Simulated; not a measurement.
# Ba4S12, PBE: a self-consistent calculation at fixed positions

Program: an electronic-structure code (development build), plane waves with its own PAW datasets. The cell is strained, with displaced atoms. It was generated, and needn't be a real material.

## Input

Lengths are in Å, energies in eV and positions fractional. Keys for the starting density, mixing and convergence are left out.

```yaml
crystal:
  lattice:
    - [8.493392, -0.01847, 0.019137]
    - [-0.0214, 9.737393, -0.007222]
    - [0.011087, -0.003611, 4.886912]
  atoms:
    - { symbol: Ba, position: [0.994606, 0.022598, 0.995864] }
    - { symbol: Ba, position: [0.50958, 0.524994, 0.016425] }
    - { symbol: Ba, position: [0.997634, 0.495176, 0.023674] }
    - { symbol: Ba, position: [0.491823, 0.990638, 0.010935] }
    - { symbol: S, position: [0.282755, 0.259558, 0.022693] }
    - { symbol: S, position: [0.752244, 0.749536, 0.037066] }
    - { symbol: S, position: [0.72709, 0.270175, 0.976172] }
    - { symbol: S, position: [0.237741, 0.752399, 0.021155] }
    - { symbol: S, position: [0.274039, 0.460543, 0.493629] }
    - { symbol: S, position: [0.742627, 0.511989, 0.481977] }
    - { symbol: S, position: [0.781492, 0.008334, 0.540477] }
    - { symbol: S, position: [0.268844, 0.004999, 0.47691] }
    - { symbol: S, position: [0.129118, 0.328629, 0.38278] }
    - { symbol: S, position: [0.847714, 0.657598, 0.308169] }
    - { symbol: S, position: [0.631371, 0.190361, 0.611494] }
    - { symbol: S, position: [0.368484, 0.816502, 0.619189] }
kpoints:
  mp_grid: { grid: [2, 2, 4], shift: [0.5, 0.5, 0.5] }
magnetization:
  spin_polarized: false
scf:
  occupations: { method: fermi_dirac }
  lower_state_search: "off"
hamiltonian:
  pseudopotentials: { kind: paw }
  xc: pbe
basis:
  ecutwfc: 420
```

## Result

- Free energy: -34633.2731 eV per cell, -2164.5796 eV per atom (its zero depends on the PAW datasets)
- Energy extrapolated to zero smearing: -34633.2616 eV per cell
- Valence electrons: 112
- k-points at the start of the run: 8
- Spin: not polarised

Electrons near each atom are the smooth valence density's integral over a sphere (radii in Å: Ba 1.40, S 1.32). The spheres may overlap, only waves up to 11 Å⁻¹ are summed, and the values aren't ionic charges.

| Atom | Electrons |
|---|---|
| Ba 1 | 7.36 |
| Ba 2 | 7.40 |
| Ba 3 | 7.62 |
| Ba 4 | 7.47 |
| S 5 | 5.25 |
| S 6 | 5.86 |
| S 7 | 5.39 |
| S 8 | 5.21 |
| S 9 | 5.71 |
| S 10 | 5.71 |
| S 11 | 5.32 |
| S 12 | 5.34 |
| S 13 | 5.78 |
| S 14 | 6.47 |
| S 15 | 5.38 |
| S 16 | 5.35 |

Long-wave Fourier components of the smooth valence density, as its integral over the cell times exp(-iG·r), in electrons:

| h k l | d, Å | Re | Im |
|---|---|---|---|
| 0 1 0 | 9.737 | -2.16 | -1.34 |
| 1 0 0 | 8.493 | -2.53 | 0.98 |
| 1 -1 0 | 6.415 | -3.28 | -0.97 |
| 1 1 0 | 6.387 | -5.93 | -3.11 |
| 0 0 1 | 4.887 | 14.1 | -4.89 |
| 0 2 0 | 4.869 | 14.0 | -0.26 |
| 0 1 -1 | 4.370 | -3.17 | -4.87 |
| 0 1 1 | 4.365 | 1.45 | 10.5 |
| 2 0 0 | 4.247 | -11.1 | 3.61 |
| 1 0 1 | 4.244 | -0.23 | -5.57 |
| 1 -2 0 | 4.232 | -9.69 | 1.61 |
| 1 0 -1 | 4.228 | 1.35 | 7.96 |
| 1 2 0 | 4.216 | 13.7 | 0.11 |
| 2 -1 0 | 3.899 | 12.5 | 3.17 |

This state isn't known to be the ground state.
